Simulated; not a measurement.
# Li4H6Zr2, PBE: a self-consistent calculation at fixed positions

Program: an electronic-structure code (development build), plane waves with its own PAW datasets. The cell is a known structure type with other elements put in, then strained and with its atoms displaced. It was generated, and needn't be a real material.

## Input

Lengths are in Å, energies in eV and positions fractional. Keys for the starting density, mixing and convergence are left out.

```yaml
crystal:
  lattice:
    - [2.603782, 4.33007, -0.023897]
    - [2.610857, -4.334307, 0.040519]
    - [1.982047, 0.034058, -4.756237]
  atoms:
    - { symbol: Li, position: [0.754974, 0.294254, 0.757072] }
    - { symbol: Li, position: [0.255939, 0.71122, 0.250772] }
    - { symbol: H, position: [0.509198, 0.989099, 0.493184] }
    - { symbol: H, position: [0.010277, 0.526342, 0.012635] }
    - { symbol: Zr, position: [0.076724, 0.88274, 0.762971] }
    - { symbol: Zr, position: [0.890346, 0.075617, 0.24895] }
    - { symbol: H, position: [0.851721, 0.674351, 0.508608] }
    - { symbol: H, position: [0.298671, 0.133436, 0.008947] }
    - { symbol: H, position: [0.171922, 0.330906, 0.475116] }
    - { symbol: H, position: [0.675226, 0.845705, 0.004749] }
    - { symbol: Li, position: [0.430384, 0.578096, 0.747827] }
    - { symbol: Li, position: [0.5906, 0.424717, 0.255835] }
kpoints:
  mp_grid: { grid: [4, 4, 4], shift: [0.5, 0.5, 0.0] }
magnetization:
  spin_polarized: false
scf:
  occupations: { method: gaussian, width: 0.1213 }
  lower_state_search: "off"
hamiltonian:
  pseudopotentials: { kind: paw }
  xc: pbe
basis:
  ecutwfc: 420
```

## Result

- Free energy: -9283.6639 eV per cell, -773.6387 eV per atom (its zero depends on the PAW datasets)
- Energy extrapolated to zero smearing: -9283.6465 eV per cell
- Valence electrons: 42
- k-points at the start of the run: 32
- Spin: not polarised

Electrons near each atom are the smooth valence density's integral over a sphere (radii in Å: Li 1.40, H 0.66, Zr 1.40). The spheres may overlap, only waves up to 11 Å⁻¹ are summed, and the values aren't ionic charges.

| Atom | Electrons |
|---|---|
| Li 1 | 2.99 |
| Li 2 | 3.06 |
| H 3 | 0.72 |
| H 4 | 0.73 |
| Zr 5 | 10.31 |
| Zr 6 | 10.31 |
| H 7 | 0.69 |
| H 8 | 0.68 |
| H 9 | 0.67 |
| H 10 | 0.70 |
| Li 11 | 2.99 |
| Li 12 | 3.03 |

Long-wave Fourier components of the smooth valence density, as its integral over the cell times exp(-iG·r), in electrons:

| h k l | d, Å | Re | Im |
|---|---|---|---|
| 0 0 1 | 4.762 | 0.80 | -0.31 |
| 1 -1 0 | 4.332 | 4.35 | -0.26 |
| 0 1 0 | 4.225 | 8.50 | 2.11 |
| 1 0 0 | 4.199 | 9.92 | 1.55 |
| 1 0 1 | 3.868 | 6.85 | 0.57 |
| 0 1 1 | 3.847 | -5.84 | -0.75 |
| 1 -1 1 | 3.228 | 9.91 | -0.73 |
| 1 -1 -1 | 3.181 | -9.49 | -0.44 |
| 0 1 -1 | 2.745 | 4.76 | 1.14 |
| 1 0 -1 | 2.724 | -3.05 | -0.76 |
| 1 1 1 | 2.584 | 1.09 | 0.01 |
| 1 -2 0 | 2.485 | -0.72 | 0.65 |
| 2 -1 0 | 2.469 | -1.21 | -0.59 |
| 1 0 2 | 2.461 | -3.93 | -0.56 |

This state isn't known to be the ground state.
